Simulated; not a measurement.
# S2Ir4, B3LYP: a self-consistent calculation at fixed positions

Program: an electronic-structure code (development build), plane waves with its own PAW datasets. The cell is a known structure type with other elements put in, at an estimated volume. It was generated, and needn't be a real material.

## Input

Lengths are in Å, energies in eV and positions fractional. Keys for the starting density, mixing and convergence are left out.

```yaml
crystal:
  lattice:
    - [0.0, 3.620264, 3.620264]
    - [3.620264, 0.0, 3.620264]
    - [3.620264, 3.620264, 0.0]
  atoms:
    - { symbol: S, position: [0.0, 0.0, 0.0] }
    - { symbol: S, position: [0.25, 0.25, 0.25] }
    - { symbol: Ir, position: [0.625, 0.625, 0.625] }
    - { symbol: Ir, position: [0.125, 0.625, 0.625] }
    - { symbol: Ir, position: [0.625, 0.625, 0.125] }
    - { symbol: Ir, position: [0.625, 0.125, 0.625] }
kpoints:
  mp_grid: { grid: [3, 3, 3], shift: [0, 0, 0] }
magnetization:
  spin_polarized: false
scf:
  occupations: { method: fermi_dirac, width: 0.0241 }
hamiltonian:
  pseudopotentials: { kind: paw }
  xc: b3lyp
basis:
  ecutwfc: 420
```

## Result

The hybrid ran on the mesh above. Its free energy and density were then corrected to a 4×4×4 mesh, by adding the change that a BLYP run showed between the two meshes.

- Free energy: -49597.7077 eV per cell, -8266.2846 eV per atom (its zero depends on the PAW datasets)
- Valence electrons: 80
- k-points at the start of the run: 4
- Spin: not polarised

Electrons near each atom are the smooth valence density's integral over a sphere (radii in Å: S 1.32, Ir 1.40). The spheres may overlap, only waves up to 11 Å⁻¹ are summed, and the values aren't ionic charges.

| Atom | Electrons |
|---|---|
| S 1 | 4.99 |
| S 2 | 4.99 |
| Ir 3 | 16.22 |
| Ir 4 | 16.22 |
| Ir 5 | 16.22 |
| Ir 6 | 16.22 |

Long-wave Fourier components of the smooth valence density, as its integral over the cell times exp(-iG·r), in electrons:

| h k l | d, Å | Re | Im |
|---|---|---|---|
| 1 1 1 | 4.180 | -14.1 | -14.1 |
| 0 0 1 | 4.180 | -14.1 | 14.1 |
| 0 1 0 | 4.180 | -14.1 | 14.1 |
| 1 0 0 | 4.180 | -14.1 | 14.1 |
| 0 1 -1 | 2.560 | 3.57 | 0.00 |
| 1 0 -1 | 2.560 | 3.57 | 0.00 |
| 1 1 2 | 2.560 | 3.57 | 0.00 |
| 1 2 1 | 2.560 | 3.57 | 0.00 |
| 1 -1 0 | 2.560 | 3.57 | 0.00 |
| 2 1 1 | 2.560 | 3.57 | 0.00 |
| 2 2 1 | 2.183 | 10.5 | -10.5 |
| 0 1 2 | 2.183 | 10.5 | 10.5 |
| 0 2 1 | 2.183 | 10.5 | 10.5 |
| 1 0 2 | 2.183 | 10.5 | 10.5 |

This state isn't known to be the ground state.
